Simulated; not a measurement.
# Ge8Zn8P15, r2SCAN: a self-consistent calculation at fixed positions

Program: an electronic-structure code (development build), plane waves with its own PAW datasets. The cell is a crystal's, with a point defect. It was generated, and needn't be a real material.

## Input

Lengths are in Å, energies in eV and positions fractional. Keys for the starting density, mixing and convergence are left out.

```yaml
crystal:
  lattice:
    - [-2.701778, 2.72685, 5.348506]
    - [8.125604, 2.728321, 5.358045]
    - [2.70325, 8.151143, -5.332838]
  atoms:
    - { symbol: Ge, position: [0.042816, 0.277724, 0.238517] }
    - { symbol: Ge, position: [0.506252, 0.725293, 0.258098] }
    - { symbol: Ge, position: [0.482172, 0.230976, 0.769213] }
    - { symbol: Ge, position: [0.98372, 0.78624, 0.7531] }
    - { symbol: Ge, position: [0.98135, 0.385753, 0.899445] }
    - { symbol: Ge, position: [0.520033, 0.880291, 0.900732] }
    - { symbol: Ge, position: [0.547583, 0.404469, 0.354702] }
    - { symbol: Ge, position: [0.007176, 0.879826, 0.359517] }
    - { symbol: Zn, position: [0.973934, 0.012344, 0.98121] }
    - { symbol: Zn, position: [0.5096, 0.496203, 0.012725] }
    - { symbol: Zn, position: [0.489817, 0.974453, 0.505042] }
    - { symbol: Zn, position: [0.973414, 0.530058, 0.48655] }
    - { symbol: Zn, position: [0.960688, 0.148603, 0.605187] }
    - { symbol: Zn, position: [0.499684, 0.647622, 0.65147] }
    - { symbol: Zn, position: [0.468489, 0.160613, 0.142403] }
    - { symbol: Zn, position: [0.004672, 0.636911, 0.139389] }
    - { symbol: P, position: [0.098976, 0.209727, 0.066109] }
    - { symbol: P, position: [0.640606, 0.666436, 0.064467] }
    - { symbol: P, position: [0.615642, 0.192034, 0.584396] }
    - { symbol: P, position: [0.158129, 0.709362, 0.580934] }
    - { symbol: P, position: [0.120494, 0.048094, 0.435068] }
    - { symbol: P, position: [0.639766, 0.56241, 0.448749] }
    - { symbol: P, position: [0.574388, 0.046296, 0.913794] }
    - { symbol: P, position: [0.117861, 0.536364, 0.919493] }
    - { symbol: P, position: [0.619729, 0.405912, 0.820785] }
    - { symbol: P, position: [0.154272, 0.912726, 0.804589] }
    - { symbol: P, position: [0.604889, 0.939576, 0.30376] }
    - { symbol: P, position: [0.130391, 0.325054, 0.692042] }
    - { symbol: P, position: [0.653845, 0.785018, 0.693799] }
    - { symbol: P, position: [0.644447, 0.315122, 0.173593] }
    - { symbol: P, position: [0.153331, 0.797185, 0.173059] }
kpoints:
  mp_grid: { grid: [3, 2, 2], shift: [0.0, 0.0, 0.5] }
magnetization:
  spin_polarized: false
scf:
  occupations: { method: fermi_dirac, width: 0.013 }
  lower_state_search: "off"
hamiltonian:
  pseudopotentials: { kind: paw }
  xc: r2scan
basis:
  ecutwfc: 500
```

## Result

- Free energy: -72407.3557 eV per cell, -2335.7212 eV per atom (its zero depends on the PAW datasets)
- Energy extrapolated to zero smearing: -72407.3544 eV per cell
- Valence electrons: 283
- k-points at the start of the run: 6
- Spin: not polarised

Electrons near each atom are the smooth valence density's integral over a sphere (radii in Å: Ge 1.40, Zn 1.40, P 1.39). The spheres may overlap, only waves up to 11 Å⁻¹ are summed, and the values aren't ionic charges.

| Atom | Electrons |
|---|---|
| Ge 1 | 13.10 |
| Ge 2 | 13.30 |
| Ge 3 | 13.64 |
| Ge 4 | 13.61 |
| Ge 5 | 13.71 |
| Ge 6 | 13.66 |
| Ge 7 | 13.08 |
| Ge 8 | 13.06 |
| Zn 9 | 11.15 |
| Zn 10 | 11.79 |
| Zn 11 | 11.43 |
| Zn 12 | 11.31 |
| Zn 13 | 11.42 |
| Zn 14 | 11.95 |
| Zn 15 | 11.51 |
| Zn 16 | 11.46 |
| P 17 | 5.17 |
| P 18 | 4.74 |
| P 19 | 4.58 |
| P 20 | 4.67 |
| P 21 | 4.66 |
| P 22 | 5.08 |
| P 23 | 5.61 |
| P 24 | 4.94 |
| P 25 | 4.70 |
| P 26 | 5.03 |
| P 27 | 4.50 |
| P 28 | 4.57 |
| P 29 | 5.16 |
| P 30 | 4.90 |
| P 31 | 4.85 |

Long-wave Fourier components of the smooth valence density, as its integral over the cell times exp(-iG·r), in electrons:

| h k l | d, Å | Re | Im |
|---|---|---|---|
| 0 0 1 | 9.685 | 8.59 | 0.00 |
| 0 1 0 | 9.667 | -0.63 | 5.22 |
| 0 1 1 | 7.675 | -5.08 | -0.22 |
| 1 0 0 | 6.237 | -4.07 | 8.36 |
| 0 1 -1 | 6.232 | -4.68 | -17.6 |
| 1 1 0 | 5.971 | 1.51 | -8.15 |
| 1 0 -1 | 5.950 | 1.08 | -3.38 |
| 1 1 -1 | 5.347 | 0.78 | 10.0 |
| 1 1 1 | 4.854 | -16.7 | -1.59 |
| 0 0 2 | 4.842 | -9.00 | 6.75 |
| 0 2 0 | 4.833 | -13.1 | 9.42 |
| 1 -1 -1 | 4.827 | 5.09 | 12.3 |
| 1 0 1 | 4.741 | -3.59 | -2.38 |
| 0 1 2 | 4.736 | -2.50 | 2.57 |

This state isn't known to be the ground state.
